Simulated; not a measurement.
# Pt3S3SeCs2, PBE: a self-consistent calculation at fixed positions

Program: an electronic-structure code (development build), plane waves with its own PAW datasets. The cell is a crystal's, with a point defect. It was generated, and needn't be a real material.

## Input

Lengths are in Å, energies in eV and positions fractional. Keys for the starting density, mixing and convergence are left out.

```yaml
crystal:
  lattice:
    - [-5.367277, -0.009976, 3.247365]
    - [5.348827, -0.080473, 3.216008]
    - [-0.053366, 6.770649, 3.135434]
  atoms:
    - { symbol: Pt, position: [0.999026, 0.980765, 0.991113] }
    - { symbol: S, position: [0.702338, 0.046766, 0.237329] }
    - { symbol: S, position: [0.274105, 0.939093, 0.767148] }
    - { symbol: S, position: [0.969077, 0.284579, 0.745195] }
    - { symbol: Se, position: [0.057497, 0.705898, 0.23912] }
    - { symbol: Pt, position: [0.008237, 0.499292, 0.004809] }
    - { symbol: Pt, position: [0.474333, 0.99328, 0.021225] }
    - { symbol: Cs, position: [0.663105, 0.662397, 0.690547] }
    - { symbol: Cs, position: [0.345561, 0.335219, 0.311716] }
kpoints:
  mp_grid: { grid: [4, 4, 3], shift: [0.5, 0.5, 0.0] }
magnetization:
  spin_polarized: false
scf:
  occupations: { method: fermi_dirac }
  lower_state_search: "off"
hamiltonian:
  pseudopotentials: { kind: paw }
  xc: pbe
total_charge: -1
basis:
  ecutwfc: 420
```

## Result

- Free energy: -57081.1776 eV per cell, -6342.3531 eV per atom (its zero depends on the PAW datasets)
- Energy extrapolated to zero smearing: -57081.0875 eV per cell
- Valence electrons: 107
- k-points at the start of the run: 24
- Spin: not polarised

Electrons near each atom are the smooth valence density's integral over a sphere (radii in Å: Pt 1.40, S 1.32, Se 1.40, Cs 1.40). The spheres may overlap, only waves up to 11 Å⁻¹ are summed, and the values aren't ionic charges.

| Atom | Electrons |
|---|---|
| Pt 1 | 17.14 |
| S 2 | 5.42 |
| S 3 | 5.53 |
| S 4 | 5.31 |
| Se 5 | 15.48 |
| Pt 6 | 17.09 |
| Pt 7 | 17.15 |
| Cs 8 | 6.72 |
| Cs 9 | 6.74 |

Long-wave Fourier components of the smooth valence density, as its integral over the cell times exp(-iG·r), in electrons:

| h k l | d, Å | Re | Im |
|---|---|---|---|
| 0 0 1 | 6.813 | 45.1 | -11.2 |
| 1 -1 0 | 5.358 | -18.2 | -10.1 |
| 0 1 0 | 5.171 | 12.6 | 11.5 |
| 1 0 0 | 5.170 | 24.2 | -7.08 |
| 1 0 1 | 5.108 | 11.7 | -8.68 |
| 0 1 1 | 5.061 | 22.8 | 5.40 |
| 1 -1 1 | 4.239 | -25.8 | 6.07 |
| 1 -1 -1 | 4.185 | -10.2 | -12.6 |
| 0 1 -1 | 3.561 | 7.84 | 1.21 |
| 1 0 -1 | 3.545 | 19.6 | 2.31 |
| 1 0 2 | 3.485 | 7.46 | 2.94 |
| 0 1 2 | 3.455 | 17.7 | -6.96 |
| 0 0 2 | 3.407 | 9.22 | -4.23 |
| 1 1 1 | 3.231 | 15.1 | 2.47 |

This state isn't known to be the ground state.
